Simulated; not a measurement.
# SnCs2Br6, a composed functional: a self-consistent calculation at fixed positions

Program: an electronic-structure code (development build), plane waves with its own PAW datasets. The cell is a known structure type with other elements put in, at an estimated volume. It was generated, and needn't be a real material.

## Input

Lengths are in Å, energies in eV and positions fractional. Keys for the starting density, mixing and convergence are left out.

```yaml
crystal:
  lattice:
    - [0.0, 5.476488, 5.476488]
    - [5.476488, 0.0, 5.476488]
    - [5.476488, 5.476488, 0.0]
  atoms:
    - { symbol: Sn, position: [0.0, 0.0, 0.0] }
    - { symbol: Cs, position: [0.25, 0.25, 0.25] }
    - { symbol: Cs, position: [0.75, 0.75, 0.75] }
    - { symbol: Br, position: [0.755, 0.245, 0.245] }
    - { symbol: Br, position: [0.245, 0.755, 0.245] }
    - { symbol: Br, position: [0.245, 0.755, 0.755] }
    - { symbol: Br, position: [0.755, 0.245, 0.755] }
    - { symbol: Br, position: [0.245, 0.245, 0.755] }
    - { symbol: Br, position: [0.755, 0.755, 0.245] }
kpoints:
  mp_grid: { grid: [3, 3, 3], shift: [0.0, 0.0, 0.0] }
magnetization:
  spin_polarized: false
scf:
  occupations: { method: fermi_dirac }
  lower_state_search: "off"
hamiltonian:
  pseudopotentials: { kind: paw }
  xc: { exchange: r2scan, correlation: pbesol }
basis:
  ecutwfc: 500
```

## Result

- Free energy: -34247.7356 eV per cell, -3805.3040 eV per atom (its zero depends on the PAW datasets)
- Energy extrapolated to zero smearing: -34247.7355 eV per cell
- Valence electrons: 74
- k-points at the start of the run: 4
- Spin: not polarised

Electrons near each atom are the smooth valence density's integral over a sphere (radii in Å: Sn 1.40, Cs 1.40, Br 1.40). The spheres may overlap, only waves up to 11 Å⁻¹ are summed, and the values aren't ionic charges.

| Atom | Electrons |
|---|---|
| Sn 1 | 11.97 |
| Cs 2 | 6.68 |
| Cs 3 | 6.68 |
| Br 4 | 6.10 |
| Br 5 | 6.10 |
| Br 6 | 6.10 |
| Br 7 | 6.10 |
| Br 8 | 6.10 |
| Br 9 | 6.10 |

Long-wave Fourier components of the smooth valence density, as its integral over the cell times exp(-iG·r), in electrons:

| h k l | d, Å | Re | Im |
|---|---|---|---|
| 0 0 1 | 6.324 | 13.0 | 0.00 |
| 0 1 0 | 6.324 | 13.0 | 0.00 |
| 1 0 0 | 6.324 | 13.0 | 0.00 |
| 1 1 1 | 6.324 | 13.0 | 0.00 |
| 0 1 1 | 5.476 | 9.79 | 0.00 |
| 1 0 1 | 5.476 | 9.79 | 0.00 |
| 1 1 0 | 5.476 | 9.79 | 0.00 |
| 0 1 -1 | 3.873 | 10.1 | 0.00 |
| 1 0 -1 | 3.873 | 10.1 | 0.00 |
| 1 1 2 | 3.873 | 10.1 | 0.00 |
| 1 2 1 | 3.873 | 10.1 | 0.00 |
| 1 -1 0 | 3.873 | 10.1 | 0.00 |
| 2 1 1 | 3.873 | 10.1 | 0.00 |
| 0 1 2 | 3.302 | 8.41 | 0.00 |

This state isn't known to be the ground state.
